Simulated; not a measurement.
# AsH, r2SCAN: a self-consistent calculation at fixed positions

Program: an electronic-structure code (development build), plane waves with its own PAW datasets. The system is an isolated atom, molecule or cluster in a periodic box.

## Input

Lengths are in Å, energies in eV and positions fractional. Keys for the starting density, mixing and convergence are left out.

```yaml
crystal:
  lattice:
    - [11.438946, 0.0, 0.0]
    - [0.0, 11.438946, 0.0]
    - [0.0, 0.0, 11.438946]
  atoms:
    - { symbol: As, position: [0.5, 0.5, 0.436977209], spin: 1.0 }
    - { symbol: H, position: [0.5, 0.5, 0.563022791], spin: 1.0 }
kpoints:
  mp_grid: { grid: [1, 1, 1], shift: [0.0, 0.0, 0.0] }
magnetization:
  spin_polarized: true
scf:
  occupations: { method: fermi_dirac, width: 0.022 }
hamiltonian:
  pseudopotentials: { kind: paw }
  xc: r2scan
basis:
  ecutwfc: 500
```

## Result

- Free energy: -4878.2240 eV per cell, -2439.1120 eV per atom (its zero depends on the PAW datasets)
- Energy extrapolated to zero smearing: -4878.2240 eV per cell
- Valence electrons: 16
- k-points at the start of the run: 1
- Spin: collinear
- Total spin moment of the cell: about 2.0 μB

Electrons near each atom are the smooth valence density's integral over a sphere (radii in Å: As 1.40, H 0.66). The spheres may overlap, only waves up to 11 Å⁻¹ are summed, and the values aren't ionic charges. The spin moments are the program's own, from other spheres that don't overlap.

| Atom | Electrons | Spin moment, μB |
|---|---|---|
| As 1 | 13.89 | 0.10 |
| H 2 | 0.76 | -0.01 |

Long-wave Fourier components of the smooth valence density, as its integral over the cell times exp(-iG·r), in electrons:

| h k l | d, Å | Re | Im |
|---|---|---|---|
| 0 0 1 | 11.439 | -14.3 | -5.25 |
| 0 1 0 | 11.439 | -15.5 | 0.00 |
| 1 0 0 | 11.439 | -15.5 | 0.00 |
| 0 1 1 | 8.089 | 13.8 | 5.07 |
| 0 1 -1 | 8.089 | 13.8 | -5.07 |
| 1 0 1 | 8.089 | 13.8 | 5.07 |
| 1 0 -1 | 8.089 | 13.8 | -5.07 |
| 1 1 0 | 8.089 | 14.9 | 0.00 |
| 1 -1 0 | 8.089 | 14.9 | 0.00 |
| 1 1 1 | 6.604 | -13.4 | -4.91 |
| 1 1 -1 | 6.604 | -13.4 | 4.91 |
| 1 -1 1 | 6.604 | -13.4 | -4.91 |
| 1 -1 -1 | 6.604 | -13.4 | 4.91 |
| 0 0 2 | 5.720 | 9.82 | 8.77 |

This state isn't known to be the ground state.
